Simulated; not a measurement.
# S6P2Tl2, a composed functional: a self-consistent calculation at fixed positions

Program: an electronic-structure code (development build), plane waves with its own PAW datasets. The cell is strained, with displaced atoms. It was generated, and needn't be a real material.

## Input

Lengths are in Å, energies in eV and positions fractional. Keys for the starting density, mixing and convergence are left out.

```yaml
crystal:
  lattice:
    - [0.038936, 6.883419, -0.023025]
    - [3.872417, -3.43437, 4.453988]
    - [3.90166, 3.479181, -4.445463]
  atoms:
    - { symbol: S, position: [0.507843, 0.310997, 0.298527] }
    - { symbol: S, position: [0.490231, 0.695128, 0.691245] }
    - { symbol: P, position: [0.345066, 0.341167, 0.657567] }
    - { symbol: P, position: [0.656015, 0.662188, 0.333997] }
    - { symbol: Tl, position: [0.00868, 0.733374, 0.723841] }
    - { symbol: Tl, position: [0.004811, 0.257339, 0.253722] }
    - { symbol: S, position: [0.467002, 0.220624, 0.769608] }
    - { symbol: S, position: [0.985384, 0.235665, 0.780864] }
    - { symbol: S, position: [0.532724, 0.775744, 0.225283] }
    - { symbol: S, position: [0.014921, 0.779896, 0.219898] }
kpoints:
  mp_grid: { grid: [4, 3, 3], shift: [0.5, 0.0, 0.5] }
magnetization:
  spin_polarized: false
scf:
  occupations: { method: fermi_dirac }
  lower_state_search: "off"
hamiltonian:
  pseudopotentials: { kind: paw }
  xc: { exchange: slater, correlation: lyp }
basis:
  ecutwfc: 420
```

## Result

- Free energy: -28620.3108 eV per cell, -2862.0311 eV per atom (its zero depends on the PAW datasets)
- Energy extrapolated to zero smearing: -28620.3107 eV per cell
- Valence electrons: 72
- k-points at the start of the run: 18
- Spin: not polarised

Electrons near each atom are the smooth valence density's integral over a sphere (radii in Å: S 1.32, P 1.39, Tl 1.40). The spheres may overlap, only waves up to 11 Å⁻¹ are summed, and the values aren't ionic charges.

| Atom | Electrons |
|---|---|
| S 1 | 5.54 |
| S 2 | 5.54 |
| P 3 | 5.82 |
| P 4 | 5.97 |
| Tl 5 | 11.11 |
| Tl 6 | 11.12 |
| S 7 | 5.42 |
| S 8 | 5.40 |
| S 9 | 5.49 |
| S 10 | 5.41 |

Long-wave Fourier components of the smooth valence density, as the integral over the cell of the density times exp(-iG·r), in electrons:

| h k l | d, Å | Re | Im |
|---|---|---|---|
| 0 1 0 | 5.854 | -5.97 | 0.02 |
| 0 0 1 | 5.841 | -5.88 | -0.34 |
| 1 -1 1 | 5.457 | 8.36 | -1.03 |
| 1 0 0 | 5.421 | 7.91 | -0.93 |
| 1 0 1 | 5.183 | 10.1 | 0.25 |
| 1 -1 0 | 5.124 | 8.48 | 0.29 |
| 0 1 -1 | 4.438 | 8.64 | -0.70 |
| 0 1 1 | 3.887 | -2.73 | -1.84 |
| 2 -1 1 | 3.442 | 13.1 | -0.48 |
| 1 -1 2 | 3.377 | -2.45 | -0.10 |
| 1 -2 1 | 3.366 | -1.59 | -0.10 |
| 1 1 0 | 3.365 | -1.06 | -0.09 |
| 1 0 -1 | 3.344 | -1.99 | 0.20 |
| 1 0 2 | 3.178 | -11.7 | -1.01 |

This state isn't known to be the ground state.
